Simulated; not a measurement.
# H6Li2Eu2, r2SCAN +U: a self-consistent calculation at fixed positions

Program: an electronic-structure code (development build), plane waves with its own PAW datasets. The cell is strained, with displaced atoms. It was generated, and needn't be a real material.

## Input

Lengths are in Å, energies in eV and positions fractional. Keys for the starting density, mixing and convergence are left out.

```yaml
crystal:
  lattice:
    - [7.439785, 0.0789, 0.131878]
    - [0.03945, 3.81894, -0.018362]
    - [0.065939, -0.018362, 3.676426]
  atoms:
    - { symbol: H, position: [0.255785, 0.010679, 0.016672] }
    - { symbol: H, position: [0.759278, 0.020003, 0.994449] }
    - { symbol: H, position: [0.993998, 0.484508, 0.992005] }
    - { symbol: H, position: [0.497656, 0.482155, 0.003265] }
    - { symbol: H, position: [0.005939, 0.005482, 0.522073] }
    - { symbol: H, position: [0.506155, 0.016632, 0.495032] }
    - { symbol: Li, position: [0.00029, 0.007146, 0.001049] }
    - { symbol: Li, position: [0.507711, 0.012723, 0.986725] }
    - { symbol: Eu, position: [0.252964, 0.498666, 0.514782] }
    - { symbol: Eu, position: [0.744084, 0.506225, 0.512977] }
kpoints:
  mp_grid: { grid: [3, 5, 5], shift: [0.5, 0.5, 0.5] }
magnetization:
  spin_polarized: false
scf:
  occupations: { method: fermi_dirac }
hamiltonian:
  pseudopotentials: { kind: paw }
  xc: r2scan
  hubbard:
    projectors: all-electron-ortho-atomic
    sites: [{ species: Eu, l: f, u_eff: 5.08 }]
total_charge: -1
basis:
  ecutwfc: 500
```

## Result

- Free energy: -18044.3844 eV per cell, -1804.4384 eV per atom (its zero depends on the PAW datasets)
- Energy extrapolated to zero smearing: -18044.2588 eV per cell
- Valence electrons: 47
- k-points at the start of the run: 38
- Spin: not polarised

Electrons near each atom are the smooth valence density's integral over a sphere (radii in Å: H 0.66, Li 1.40, Eu 1.40). The spheres may overlap, only waves up to 11 Å⁻¹ are summed, and the values aren't ionic charges.

| Atom | Electrons |
|---|---|
| H 1 | 0.66 |
| H 2 | 0.67 |
| H 3 | 0.66 |
| H 4 | 0.67 |
| H 5 | 0.66 |
| H 6 | 0.67 |
| Li 7 | 3.25 |
| Li 8 | 3.25 |
| Eu 9 | 14.84 |
| Eu 10 | 14.84 |

Eigenvalues of the Hubbard occupation matrices (for one spin):

- Eu 9 4f: 0.01 0.01 0.01 0.22 1.00 1.00 1.00
- Eu 10 4f: 0.01 0.01 0.01 0.21 1.00 1.00 1.00

Long-wave Fourier components of the smooth valence density, as its integral over the cell times exp(-iG·r), in electrons:

| h k l | d, Å | Re | Im |
|---|---|---|---|
| 1 0 0 | 7.435 | -0.82 | 0.14 |
| 0 1 0 | 3.818 | -17.2 | -0.40 |
| 2 0 0 | 3.717 | -16.9 | -0.52 |
| 0 0 1 | 3.675 | -16.6 | 2.21 |
| 1 1 0 | 3.426 | 0.19 | 0.21 |
| 1 -1 0 | 3.368 | 1.08 | -0.04 |
| 1 0 1 | 3.342 | 0.63 | 0.08 |
| 1 0 -1 | 3.248 | 0.62 | 0.13 |
| 2 1 0 | 2.692 | 19.4 | -0.50 |
| 0 1 -1 | 2.661 | 19.1 | 0.67 |
| 2 0 1 | 2.661 | 19.1 | -0.74 |
| 2 -1 0 | 2.636 | 19.0 | 0.69 |
| 0 1 1 | 2.634 | 18.9 | -2.00 |
| 2 0 -1 | 2.568 | 18.4 | 1.59 |

This state isn't known to be the ground state.
